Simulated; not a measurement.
# S8B4Ba2, a composed functional: a self-consistent calculation at fixed positions

Program: an electronic-structure code (development build), plane waves with its own PAW datasets. The cell is a slab in vacuum. It was generated, and needn't be a real material.

## Input

Lengths are in Å, energies in eV and positions fractional. Keys for the starting density, mixing and convergence are left out.

```yaml
crystal:
  lattice:
    - [6.549812, 0.0, 0.0]
    - [1.797246, -5.449452, 0.0]
    - [0.0, 0.0, 21.072558]
  atoms:
    - { symbol: S, position: [0.378498, 0.742715, 0.082741] }
    - { symbol: S, position: [0.366528, 0.266033, 0.059426] }
    - { symbol: B, position: [0.339677, 0.54436, 0.350334] }
    - { symbol: B, position: [0.831209, 0.107504, 0.183473] }
    - { symbol: B, position: [0.553433, 0.959781, 0.086231] }
    - { symbol: B, position: [0.590666, 0.404656, 0.054653] }
    - { symbol: S, position: [0.6759, 0.944655, 0.179943] }
    - { symbol: S, position: [0.178546, 0.417171, 0.357552] }
    - { symbol: Ba, position: [0.162748, 0.49587, 0.188229] }
    - { symbol: Ba, position: [0.631814, 0.994733, 0.341488] }
    - { symbol: S, position: [0.819959, 0.337989, 0.104611] }
    - { symbol: S, position: [0.867581, 0.83021, 0.034623] }
    - { symbol: S, position: [0.500017, 0.534762, 0.285071] }
    - { symbol: S, position: [0.052346, 0.053182, 0.231465] }
kpoints:
  mp_grid: { grid: [3, 4, 1], shift: [0.0, 0.5, 0.0] }
magnetization:
  spin_polarized: false
scf:
  occupations: { method: fermi_dirac }
  lower_state_search: "off"
hamiltonian:
  pseudopotentials: { kind: paw }
  xc: { exchange: { b88: 0.37, slater: 0.63 }, correlation: vwn5 }
basis:
  ecutwfc: 420
```

## Result

- Free energy: -19483.4901 eV per cell, -1391.6779 eV per atom (its zero depends on the PAW datasets)
- Energy extrapolated to zero smearing: -19483.3608 eV per cell
- Valence electrons: 80
- k-points at the start of the run: 6
- Spin: not polarised

Electrons near each atom are the smooth valence density's integral over a sphere (radii in Å: S 1.32, B 1.15, Ba 1.40). The spheres may overlap, only waves up to 11 Å⁻¹ are summed, and the values aren't ionic charges.

| Atom | Electrons |
|---|---|
| S 1 | 5.42 |
| S 2 | 5.56 |
| B 3 | 3.80 |
| B 4 | 3.63 |
| B 5 | 2.87 |
| B 6 | 2.96 |
| S 7 | 5.79 |
| S 8 | 5.85 |
| Ba 9 | 7.37 |
| Ba 10 | 7.30 |
| S 11 | 5.50 |
| S 12 | 5.01 |
| S 13 | 5.58 |
| S 14 | 5.60 |

Long-wave Fourier components of the smooth valence density, as its integral over the cell times exp(-iG·r), in electrons:

| h k l | d, Å | Re | Im |
|---|---|---|---|
| 0 0 1 | 21.073 | 22.7 | -56.2 |
| 0 0 2 | 10.536 | -11.2 | -16.0 |
| 0 0 3 | 7.024 | 7.25 | -12.4 |
| 1 0 0 | 6.220 | -7.17 | 0.39 |
| 1 0 1 | 5.966 | -1.20 | 7.95 |
| 1 0 -1 | 5.966 | 0.61 | 0.29 |
| 0 1 0 | 5.449 | -0.97 | -2.39 |
| 1 0 2 | 5.356 | 0.62 | -0.93 |
| 1 0 -2 | 5.356 | -6.96 | 5.51 |
| 0 1 1 | 5.276 | -0.80 | 1.58 |
| 0 1 -1 | 5.276 | 4.51 | -0.33 |
| 0 0 4 | 5.268 | -8.02 | -14.8 |
| 1 1 0 | 4.936 | -1.86 | 14.8 |
| 0 1 2 | 4.840 | -0.66 | -0.19 |

This state isn't known to be the ground state.
